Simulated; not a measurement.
# Ag3Bi3S6, PBE: a self-consistent calculation at fixed positions

Program: an electronic-structure code (development build), plane waves with its own PAW datasets. The cell is a known structure type with other elements put in, at an estimated volume. It was generated, and needn't be a real material.

## Input

Lengths are in Å, energies in eV and positions fractional. Keys for the starting density, mixing and convergence are left out.

```yaml
crystal:
  lattice:
    - [4.015794, 0.0, 0.0]
    - [-2.007897, 3.477783, 0.0]
    - [0.0, 0.0, 18.897288]
  atoms:
    - { symbol: Ag, position: [0.0, 0.0, 0.0] }
    - { symbol: Bi, position: [0.0, 0.0, 0.5] }
    - { symbol: Ag, position: [0.33333, 0.66667, 0.672] }
    - { symbol: Ag, position: [0.66667, 0.33333, 0.328] }
    - { symbol: Bi, position: [0.33333, 0.66667, 0.163] }
    - { symbol: Bi, position: [0.66667, 0.33333, 0.837] }
    - { symbol: S, position: [0.0, 0.0, 0.253] }
    - { symbol: S, position: [0.0, 0.0, 0.747] }
    - { symbol: S, position: [0.33333, 0.66667, 0.926] }
    - { symbol: S, position: [0.66667, 0.33333, 0.074] }
    - { symbol: S, position: [0.33333, 0.66667, 0.406] }
    - { symbol: S, position: [0.66667, 0.33333, 0.594] }
kpoints:
  mp_grid: { grid: [5, 5, 1], shift: [0.0, 0.0, 0.0] }
magnetization:
  spin_polarized: false
scf:
  occupations: { method: gaussian, width: 0.1237 }
  lower_state_search: "off"
hamiltonian:
  pseudopotentials: { kind: paw }
  xc: pbe
basis:
  ecutwfc: 420
```

## Result

- Free energy: -65376.1899 eV per cell, -5448.0158 eV per atom (its zero depends on the PAW datasets)
- Energy extrapolated to zero smearing: -65376.1899 eV per cell
- Valence electrons: 138
- k-points at the start of the run: 5
- Spin: not polarised

Electrons near each atom are the smooth valence density's integral over a sphere (radii in Å: Ag 1.40, Bi 1.40, S 1.32). The spheres may overlap, only waves up to 11 Å⁻¹ are summed, and the values aren't ionic charges.

| Atom | Electrons |
|---|---|
| Ag 1 | 17.98 |
| Bi 2 | 12.58 |
| Ag 3 | 17.94 |
| Ag 4 | 17.94 |
| Bi 5 | 12.61 |
| Bi 6 | 12.61 |
| S 7 | 5.26 |
| S 8 | 5.26 |
| S 9 | 5.28 |
| S 10 | 5.28 |
| S 11 | 5.23 |
| S 12 | 5.23 |

Long-wave Fourier components of the smooth valence density, as its integral over the cell times exp(-iG·r), in electrons:

| h k l | d, Å | Re | Im |
|---|---|---|---|
| 0 0 1 | 18.897 | 2.20 | 0.00 |
| 0 0 2 | 9.449 | -1.19 | 0.00 |
| 0 0 3 | 6.299 | 18.0 | 0.00 |
| 0 0 4 | 4.724 | 2.09 | 0.00 |
| 0 0 5 | 3.780 | -4.46 | 0.00 |
| 0 1 1 | 3.420 | -0.88 | 0.00 |
| 0 1 -1 | 3.420 | 13.8 | 0.00 |
| 1 0 1 | 3.420 | 13.8 | 0.00 |
| 1 0 -1 | 3.420 | -0.88 | 0.00 |
| 1 -1 1 | 3.420 | -0.88 | 0.00 |
| 1 -1 -1 | 3.420 | 13.8 | 0.00 |
| 0 1 2 | 3.264 | 47.6 | 0.00 |
| 0 1 -2 | 3.264 | 0.95 | 0.00 |
| 1 0 2 | 3.264 | 0.95 | 0.00 |

This state isn't known to be the ground state.
